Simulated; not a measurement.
# PrTe, r2SCAN +U with spin-orbit coupling: a self-consistent calculation at fixed positions

Program: an electronic-structure code (development build), plane waves with its own PAW datasets. The cell is a known structure type with other elements put in, at an estimated volume. It was generated, and needn't be a real material.

## Input

Lengths are in Å, energies in eV and positions fractional. Keys for the starting density, mixing and convergence are left out.

```yaml
crystal:
  lattice:
    - [0.0, 3.154366, 3.154366]
    - [3.154366, 0.0, 3.154366]
    - [3.154366, 3.154366, 0.0]
  atoms:
    - { symbol: Pr, position: [0.0, 0.0, 0.0] }
    - { symbol: Te, position: [0.5, 0.5, 0.5] }
kpoints:
  mp_grid: { grid: [5, 5, 5], shift: [0.0, 0.0, 0.0] }
magnetization:
  noncollinear: true
  spin_orbit: true
scf:
  occupations: { method: fermi_dirac }
hamiltonian:
  pseudopotentials: { kind: paw_fr }
  xc: r2scan
  hubbard:
    projectors: all-electron-ortho-atomic
    sites: [{ species: Pr, l: f, u_eff: 5.44 }]
basis:
  ecutwfc: 500
```

## Result

- Free energy: -13917.8184 eV per cell, -6958.9092 eV per atom (its zero depends on the PAW datasets)
- Energy extrapolated to zero smearing: -13917.7974 eV per cell
- Valence electrons: 29
- k-points at the start of the run: 63 (the crystal's symmetry wasn't imposed)
- Spin: spinor wavefunctions, with every site's spin moment under 0.01 μB

Electrons near each atom are the smooth valence density's integral over a sphere (radii in Å: Pr 1.40, Te 1.40). The spheres may overlap, only waves up to 11 Å⁻¹ are summed, and the values aren't ionic charges.

| Atom | Electrons |
|---|---|
| Pr 1 | 10.36 |
| Te 2 | 14.33 |

Eigenvalues of the Hubbard occupation matrices (spin and orbital together):

- Pr 1 4f: 0.00 0.00 0.01 0.01 0.01 0.01 0.01 0.01 0.01 0.01 0.01 0.01 0.99 0.99

Long-wave Fourier components of the smooth valence density, as its integral over the cell times exp(-iG·r), in electrons:

| h k l | d, Å | Re | Im |
|---|---|---|---|
| 0 0 1 | 3.642 | -3.95 | 0.00 |
| 0 1 0 | 3.642 | -3.95 | 0.00 |
| 1 0 0 | 3.642 | -3.95 | 0.00 |
| 1 1 1 | 3.642 | -3.95 | 0.00 |
| 0 1 1 | 3.154 | 15.7 | 0.00 |
| 1 0 1 | 3.154 | 15.7 | 0.00 |
| 1 1 0 | 3.154 | 15.7 | 0.00 |
| 0 1 -1 | 2.231 | 10.1 | 0.00 |
| 1 0 -1 | 2.231 | 10.1 | 0.00 |
| 1 1 2 | 2.231 | 10.1 | 0.00 |
| 1 2 1 | 2.231 | 10.1 | 0.00 |
| 1 -1 0 | 2.231 | 10.1 | 0.00 |
| 2 1 1 | 2.231 | 10.1 | 0.00 |
| 0 1 2 | 1.902 | -3.45 | 0.00 |

A later search on this cell and these settings reached a state 925 meV per atom lower, so the state above isn't the ground state. An open f shell has many self-consistent states, and a run often ends in a higher one.
